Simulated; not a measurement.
# ScV2O8K3, r2SCAN: a self-consistent calculation at fixed positions

Program: an electronic-structure code (development build), plane waves with its own PAW datasets. The cell is strained, with displaced atoms. It was generated, and needn't be a real material.

## Input

Lengths are in Å, energies in eV and positions fractional. Keys for the starting density, mixing and convergence are left out.

```yaml
crystal:
  lattice:
    - [5.78481867, -0.01195882, -0.0115408]
    - [-2.90276598, 5.0253099, 0.03557553]
    - [-0.01496632, 0.04463126, 7.62518787]
  atoms:
    - { symbol: Sc, position: [0.97643955, 0.99731835, 0.48902955] }
    - { symbol: V, position: [0.66827984, 0.32351713, 0.74777183] }
    - { symbol: V, position: [0.33997669, 0.66897916, 0.26716322] }
    - { symbol: O, position: [0.66200983, 0.32792721, 0.97042453] }
    - { symbol: O, position: [0.3569283, 0.68738388, 0.04491426] }
    - { symbol: O, position: [0.34032652, 0.17371404, 0.67916663] }
    - { symbol: O, position: [0.8198, 0.15343046, 0.65696804] }
    - { symbol: O, position: [0.81883641, 0.64996583, 0.66055067] }
    - { symbol: O, position: [0.16216085, 0.35011192, 0.32837449] }
    - { symbol: O, position: [0.14588071, 0.80072279, 0.32061221] }
    - { symbol: O, position: [0.64434713, 0.81650108, 0.33567024] }
    - { symbol: K, position: [0.66002314, 0.34257755, 0.30342186] }
    - { symbol: K, position: [0.3463723, 0.66947407, 0.68057811] }
    - { symbol: K, position: [0.01341942, 0.01795986, 0.01461271] }
kpoints:
  mp_grid: { grid: [4, 4, 3], shift: [0.0, 0.5, 0.0] }
magnetization:
  spin_polarized: false
scf:
  occupations: { method: fermi_dirac, width: 0.0234 }
  lower_state_search: "off"
hamiltonian:
  pseudopotentials: { kind: paw }
  xc: r2scan
basis:
  ecutwfc: 500
```

## Result

- Free energy: -17167.8832 eV per cell, -1226.2774 eV per atom (its zero depends on the PAW datasets)
- Energy extrapolated to zero smearing: -17167.8832 eV per cell
- Valence electrons: 112
- k-points at the start of the run: 24
- Spin: not polarised

Electrons near each atom are the smooth valence density's integral over a sphere (radii in Å: Sc 1.40, V 1.40, O 0.95, K 1.40). The spheres may overlap, only waves up to 11 Å⁻¹ are summed, and the values aren't ionic charges.

| Atom | Electrons |
|---|---|
| Sc 1 | 9.76 |
| V 2 | 14.47 |
| V 3 | 15.53 |
| O 4 | 5.67 |
| O 5 | 5.67 |
| O 6 | 5.72 |
| O 7 | 5.76 |
| O 8 | 5.72 |
| O 9 | 5.82 |
| O 10 | 5.77 |
| O 11 | 5.91 |
| K 12 | 7.87 |
| K 13 | 7.86 |
| K 14 | 7.79 |

Long-wave Fourier components of the smooth valence density, as its integral over the cell times exp(-iG·r), in electrons:

| h k l | d, Å | Re | Im |
|---|---|---|---|
| 0 0 1 | 7.625 | -14.8 | -2.51 |
| 1 -1 0 | 5.021 | -2.77 | 2.37 |
| 0 1 0 | 5.019 | -3.28 | 0.54 |
| 1 0 0 | 5.003 | -5.04 | 2.07 |
| 0 1 1 | 4.215 | 14.4 | -1.19 |
| 1 -1 -1 | 4.211 | -22.6 | -2.47 |
| 1 0 1 | 4.188 | -23.3 | -3.29 |
| 1 0 -1 | 4.178 | 11.0 | 0.22 |
| 1 -1 1 | 4.176 | 11.1 | -3.71 |
| 0 1 -1 | 4.170 | -22.7 | -3.99 |
| 0 0 2 | 3.812 | -20.7 | -0.72 |
| 0 1 2 | 3.053 | 18.3 | -1.75 |
| 1 -1 -2 | 3.050 | 15.8 | 2.21 |
| 1 0 2 | 3.036 | 16.7 | 2.21 |

This state isn't known to be the ground state.
